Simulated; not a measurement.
# C2OH6, a composed functional: a self-consistent calculation at fixed positions

Program: an electronic-structure code (development build), plane waves with its own PAW datasets. The system is an isolated atom, molecule or cluster in a periodic box.

## Input

Lengths are in Å, energies in eV and positions fractional. Keys for the starting density, mixing and convergence are left out.

```yaml
crystal:
  lattice:
    - [12.743396, 0.0, 0.0]
    - [0.0, 12.813316, 0.0]
    - [0.0, 0.0, 12.868964]
  atoms:
    - { symbol: C, position: [0.519920917, 0.47192319, 0.554260341] }
    - { symbol: C, position: [0.467280807, 0.467761497, 0.436861198] }
    - { symbol: O, position: [0.543978375, 0.580127378, 0.578983634] }
    - { symbol: H, position: [0.47158564, 0.449445716, 0.60599358] }
    - { symbol: H, position: [0.593553595, 0.431659144, 0.561838938] }
    - { symbol: H, position: [0.502710681, 0.395717588, 0.408838507] }
    - { symbol: H, position: [0.504062602, 0.526668077, 0.39400642] }
    - { symbol: H, position: [0.397888811, 0.474453542, 0.444985867] }
    - { symbol: H, position: [0.602111189, 0.604282412, 0.528908727] }
kpoints:
  mp_grid: { grid: [1, 1, 1], shift: [0.0, 0.0, 0.0] }
magnetization:
  spin_polarized: false
scf:
  occupations: { method: gaussian, width: 0.0566 }
  lower_state_search: "off"
hamiltonian:
  pseudopotentials: { kind: paw }
  xc: { exchange: rpw86, correlation: lda }
basis:
  ecutwfc: 420
```

## Result

- Free energy: -1199.9422 eV per cell, -133.3269 eV per atom (its zero depends on the PAW datasets)
- Energy extrapolated to zero smearing: -1199.9422 eV per cell
- Valence electrons: 20
- k-points at the start of the run: 1
- Spin: not polarised

Electrons near each atom are the smooth valence density's integral over a sphere (radii in Å: C 1.06, O 0.95, H 0.66). The spheres may overlap, only waves up to 11 Å⁻¹ are summed, and the values aren't ionic charges.

| Atom | Electrons |
|---|---|
| C 1 | 4.73 |
| C 2 | 4.77 |
| O 3 | 5.87 |
| H 4 | 1.10 |
| H 5 | 0.92 |
| H 6 | 0.89 |
| H 7 | 0.95 |
| H 8 | 1.18 |
| H 9 | 0.92 |

Long-wave Fourier components of the smooth valence density, as its integral over the cell times exp(-iG·r), in electrons:

| h k l | d, Å | Re | Im |
|---|---|---|---|
| 0 0 1 | 12.869 | -17.5 | 2.39 |
| 0 1 0 | 12.813 | -18.0 | 0.77 |
| 1 0 0 | 12.743 | -18.7 | 1.65 |
| 0 1 1 | 9.080 | 14.3 | -2.64 |
| 0 1 -1 | 9.080 | 17.4 | 1.36 |
| 1 0 1 | 9.055 | 14.7 | -3.67 |
| 1 0 -1 | 9.055 | 17.9 | 0.76 |
| 1 1 0 | 9.036 | 15.8 | -1.99 |
| 1 -1 0 | 9.036 | 17.9 | -0.62 |
| 1 1 1 | 7.395 | -10.9 | 3.32 |
| 1 1 -1 | 7.395 | -16.7 | 0.12 |
| 1 -1 1 | 7.395 | -15.7 | 2.71 |
| 1 -1 -1 | 7.395 | -15.7 | -1.55 |
| 0 0 2 | 6.434 | 11.1 | -4.03 |

This state isn't known to be the ground state.
